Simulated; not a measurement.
# OsO3K2Cl4, r2SCAN: a self-consistent calculation at fixed positions

Program: an electronic-structure code (development build), plane waves with its own PAW datasets. The cell is a crystal's, with a point defect. It was generated, and needn't be a real material.

## Input

Lengths are in Å, energies in eV and positions fractional. Keys for the starting density, mixing and convergence are left out.

```yaml
crystal:
  lattice:
    - [-3.537561, 3.740751, 4.70534]
    - [3.40729, -3.526959, 4.430483]
    - [3.437005, 3.426403, -4.534551]
  atoms:
    - { symbol: Os, position: [0.012982, 0.03675, 0.022267] }
    - { symbol: O, position: [0.193698, 0.185684, 0.968822] }
    - { symbol: O, position: [0.77905, 0.783827, 0.992224] }
    - { symbol: K, position: [0.73826, 0.237317, 0.481038] }
    - { symbol: K, position: [0.243515, 0.729251, 0.475516] }
    - { symbol: Cl, position: [0.219981, 0.23522, 0.454489] }
    - { symbol: Cl, position: [0.229829, 0.777555, 0.006158] }
    - { symbol: Cl, position: [0.74949, 0.767625, 0.52863] }
    - { symbol: Cl, position: [0.778057, 0.215468, 0.991866] }
    - { symbol: O, position: [0.541947, 0.509218, 0.992555] }
kpoints:
  mp_grid: { grid: [3, 4, 4], shift: [0.5, 0.5, 0.5] }
magnetization:
  spin_polarized: false
scf:
  occupations: { method: fermi_dirac }
  lower_state_search: "off"
hamiltonian:
  pseudopotentials: { kind: paw }
  xc: r2scan
total_charge: 1
basis:
  ecutwfc: 500
```

## Result

- Free energy: -20523.9143 eV per cell, -2052.3914 eV per atom (its zero depends on the PAW datasets)
- Energy extrapolated to zero smearing: -20523.7347 eV per cell
- Valence electrons: 79
- k-points at the start of the run: 24
- Spin: not polarised

Electrons near each atom are the smooth valence density's integral over a sphere (radii in Å: Os 1.40, O 0.95, K 1.40, Cl 1.28). The spheres may overlap, only waves up to 11 Å⁻¹ are summed, and the values aren't ionic charges.

| Atom | Electrons |
|---|---|
| Os 1 | 15.50 |
| O 2 | 5.56 |
| O 3 | 5.35 |
| K 4 | 7.77 |
| K 5 | 7.78 |
| Cl 6 | 6.35 |
| Cl 7 | 6.20 |
| Cl 8 | 6.16 |
| Cl 9 | 6.39 |
| O 10 | 5.11 |

Long-wave Fourier components of the smooth valence density, as its integral over the cell times exp(-iG·r), in electrons:

| h k l | d, Å | Re | Im |
|---|---|---|---|
| 1 0 0 | 5.764 | 13.3 | 0.73 |
| 1 0 -1 | 5.550 | 14.2 | 2.19 |
| 0 1 -1 | 5.509 | 13.3 | -0.66 |
| 0 1 0 | 5.400 | 13.3 | -2.04 |
| 1 -1 0 | 5.016 | 15.1 | 2.93 |
| 0 0 1 | 4.879 | 14.9 | -2.52 |
| 1 1 -1 | 4.563 | 14.8 | -4.54 |
| 1 -1 1 | 3.579 | 19.6 | 0.47 |
| 2 0 -1 | 3.469 | 17.1 | -1.81 |
| 1 -1 -1 | 3.420 | 18.8 | -1.65 |
| 1 1 0 | 3.352 | 17.0 | -4.82 |
| 1 1 -2 | 3.313 | 16.5 | -2.76 |
| 0 2 -1 | 3.289 | 16.9 | -4.36 |
| 2 -1 0 | 3.080 | 4.84 | 3.18 |

This state isn't known to be the ground state.
